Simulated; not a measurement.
# Rh4La2, a composed functional: a self-consistent calculation at fixed positions

Program: an electronic-structure code (development build), plane waves with its own PAW datasets. The cell is a known structure type with other elements put in, then strained and with its atoms displaced. It was generated, and needn't be a real material.

## Input

Lengths are in Å, energies in eV and positions fractional. Keys for the starting density, mixing and convergence are left out.

```yaml
crystal:
  lattice:
    - [-0.056558, 3.824421, 3.966702]
    - [4.079621, -0.063927, 3.974071]
    - [4.078735, 3.830903, -0.06304]
  atoms:
    - { symbol: Rh, position: [0.625539, 0.610535, 0.623742] }
    - { symbol: Rh, position: [0.124837, 0.625477, 0.619189] }
    - { symbol: Rh, position: [0.638101, 0.605251, 0.135819] }
    - { symbol: Rh, position: [0.630965, 0.113462, 0.631039] }
    - { symbol: La, position: [0.99037, 0.99317, 0.007592] }
    - { symbol: La, position: [0.247067, 0.247998, 0.254686] }
kpoints:
  mp_grid: { grid: [4, 4, 4], shift: [0.0, 0.0, 0.0] }
magnetization:
  spin_polarized: false
scf:
  occupations: { method: gaussian, width: 0.0339 }
  lower_state_search: "off"
hamiltonian:
  pseudopotentials: { kind: paw }
  xc: { exchange: pbe, correlation: vwn5 }
basis:
  ecutwfc: 420
```

## Result

- Free energy: -38450.0686 eV per cell, -6408.3448 eV per atom (its zero depends on the PAW datasets)
- Energy extrapolated to zero smearing: -38450.0674 eV per cell
- Valence electrons: 90
- k-points at the start of the run: 36
- Spin: not polarised

Electrons near each atom are the smooth valence density's integral over a sphere (radii in Å: Rh 1.40, La 1.40). The spheres may overlap, only waves up to 11 Å⁻¹ are summed, and the values aren't ionic charges.

| Atom | Electrons |
|---|---|
| Rh 1 | 16.19 |
| Rh 2 | 16.18 |
| Rh 3 | 16.18 |
| Rh 4 | 16.18 |
| La 5 | 8.28 |
| La 6 | 8.28 |

Long-wave Fourier components of the smooth valence density, as the integral over the cell of the density times exp(-iG·r), in electrons:

| h k l | d, Å | Re | Im |
|---|---|---|---|
| 0 1 0 | 4.632 | -14.0 | 11.6 |
| 0 0 1 | 4.628 | -13.8 | 11.8 |
| 1 0 0 | 4.616 | -11.4 | 14.4 |
| 1 1 1 | 4.532 | -13.7 | -11.6 |
| 0 1 1 | 4.107 | 0.55 | 0.13 |
| 1 1 0 | 4.001 | 1.22 | 0.49 |
| 1 0 1 | 3.859 | 0.52 | 0.02 |
| 1 0 -1 | 2.886 | 7.36 | 1.02 |
| 1 2 1 | 2.846 | 7.32 | -0.89 |
| 1 -1 0 | 2.833 | 6.91 | -1.88 |
| 0 1 -1 | 2.803 | 7.15 | -2.17 |
| 1 1 2 | 2.792 | 6.97 | 0.15 |
| 2 1 1 | 2.753 | 6.65 | -2.29 |
| 1 -1 -1 | 2.471 | 16.1 | 14.6 |

This state isn't known to be the ground state.
